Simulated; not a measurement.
# S2Au4, r2SCAN: a self-consistent calculation at fixed positions

Program: an electronic-structure code (development build), plane waves with its own PAW datasets. The cell matches entry 1510461 of the Crystallography Open Database, at 1.024 times its volume per atom.

## Input

Lengths are in Å, energies in eV and positions fractional. Keys for the starting density, mixing and convergence are left out.

```yaml
crystal:
  lattice:
    - [5.059727, 0.0, 0.0]
    - [0.0, 5.059727, 0.0]
    - [0.0, 0.0, 5.059727]
  atoms:
    - { symbol: S, position: [0.0, 0.0, 0.0] }
    - { symbol: S, position: [0.5, 0.5, 0.5] }
    - { symbol: Au, position: [0.25, 0.25, 0.25] }
    - { symbol: Au, position: [0.25, 0.75, 0.75] }
    - { symbol: Au, position: [0.75, 0.75, 0.25] }
    - { symbol: Au, position: [0.75, 0.25, 0.75] }
kpoints:
  mp_grid: { grid: [4, 4, 4], shift: [0.5, 0.5, 0.5] }
magnetization:
  spin_polarized: false
scf:
  occupations: { method: fermi_dirac }
  lower_state_search: "off"
hamiltonian:
  pseudopotentials: { kind: paw }
  xc: r2scan
basis:
  ecutwfc: 500
```

## Result

- Free energy: -54465.6803 eV per cell, -9077.6134 eV per atom (its zero depends on the PAW datasets)
- Energy extrapolated to zero smearing: -54465.6803 eV per cell
- Valence electrons: 88
- k-points at the start of the run: 4
- Spin: not polarised

Electrons near each atom are the smooth valence density's integral over a sphere (radii in Å: S 1.32, Au 1.40). The spheres may overlap, only waves up to 11 Å⁻¹ are summed, and the values aren't ionic charges.

| Atom | Electrons |
|---|---|
| S 1 | 6.21 |
| S 2 | 6.21 |
| Au 3 | 18.14 |
| Au 4 | 18.14 |
| Au 5 | 18.14 |
| Au 6 | 18.14 |

Long-wave Fourier components of the smooth valence density, as its integral over the cell times exp(-iG·r), in electrons:

| h k l | d, Å | Re | Im |
|---|---|---|---|
| 0 1 1 | 3.578 | 6.49 | 0.00 |
| 0 1 -1 | 3.578 | 6.49 | 0.00 |
| 1 0 1 | 3.578 | 6.49 | 0.00 |
| 1 0 -1 | 3.578 | 6.49 | 0.00 |
| 1 1 0 | 3.578 | 6.49 | 0.00 |
| 1 -1 0 | 3.578 | 6.49 | 0.00 |
| 1 1 1 | 2.921 | 0.00 | 45.9 |
| 1 1 -1 | 2.921 | 0.00 | -45.9 |
| 1 -1 1 | 2.921 | 0.00 | -45.9 |
| 1 -1 -1 | 2.921 | 0.00 | 45.9 |
| 0 0 2 | 2.530 | -35.8 | 0.00 |
| 0 2 0 | 2.530 | -35.8 | 0.00 |
| 2 0 0 | 2.530 | -35.8 | 0.00 |
| 1 2 1 | 2.066 | 1.93 | 0.00 |

This state isn't known to be the ground state.
